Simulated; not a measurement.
# OsZn5, a composed functional: a self-consistent calculation at fixed positions

Program: an electronic-structure code (development build), plane waves with its own PAW datasets. The cell is a known structure type with other elements put in, at an estimated volume. It was generated, and needn't be a real material.

## Input

Lengths are in Å, energies in eV and positions fractional. Keys for the starting density, mixing and convergence are left out.

```yaml
crystal:
  lattice:
    - [2.522366, 4.368865, 0.0]
    - [-2.522366, 4.368865, 0.0]
    - [0.0, 0.0, 3.960917]
  atoms:
    - { symbol: Os, position: [0.0, 0.0, 0.0] }
    - { symbol: Zn, position: [0.5, 0.5, 0.5] }
    - { symbol: Zn, position: [0.5, 0.0, 0.5] }
    - { symbol: Zn, position: [0.0, 0.5, 0.5] }
    - { symbol: Zn, position: [0.3333, 0.3334, 0.0] }
    - { symbol: Zn, position: [0.6666, 0.6667, 0.0] }
kpoints:
  mp_grid: { grid: [4, 4, 5], shift: [0.0, 0.0, 0.0] }
magnetization:
  spin_polarized: false
scf:
  occupations: { method: fermi_dirac }
  lower_state_search: "off"
hamiltonian:
  pseudopotentials: { kind: paw }
  xc: { exchange: { b88: 0.82, pbe: 0.18 }, correlation: pbe }
basis:
  ecutwfc: 420
```

## Result

- Free energy: -28046.3153 eV per cell, -4674.3859 eV per atom (its zero depends on the PAW datasets)
- Energy extrapolated to zero smearing: -28046.2557 eV per cell
- Valence electrons: 76
- k-points at the start of the run: 21
- Spin: not polarised

Electrons near each atom are the smooth valence density's integral over a sphere (radii in Å: Os 1.40, Zn 1.40). The spheres may overlap, only waves up to 11 Å⁻¹ are summed, and the values aren't ionic charges.

| Atom | Electrons |
|---|---|
| Os 1 | 14.43 |
| Zn 2 | 11.70 |
| Zn 3 | 11.70 |
| Zn 4 | 11.70 |
| Zn 5 | 11.73 |
| Zn 6 | 11.73 |

Long-wave Fourier components of the smooth valence density, as its integral over the cell times exp(-iG·r), in electrons:

| h k l | d, Å | Re | Im |
|---|---|---|---|
| 0 1 0 | 4.369 | -7.75 | 0.00 |
| 1 0 0 | 4.369 | -7.75 | 0.00 |
| 1 1 0 | 4.369 | -7.74 | 0.00 |
| 0 0 1 | 3.961 | 1.86 | 0.00 |
| 0 1 1 | 2.934 | 8.84 | 0.00 |
| 0 1 -1 | 2.934 | 8.84 | 0.00 |
| 1 0 1 | 2.934 | 8.84 | 0.00 |
| 1 0 -1 | 2.934 | 8.84 | 0.00 |
| 1 1 1 | 2.934 | 8.84 | 0.00 |
| 1 1 -1 | 2.934 | 8.84 | 0.00 |
| 1 -1 0 | 2.522 | 14.9 | 0.01 |
| 1 2 0 | 2.522 | 14.9 | 0.00 |
| 2 1 0 | 2.522 | 14.9 | 0.00 |
| 0 2 0 | 2.184 | 19.5 | 0.00 |

This state isn't known to be the ground state.
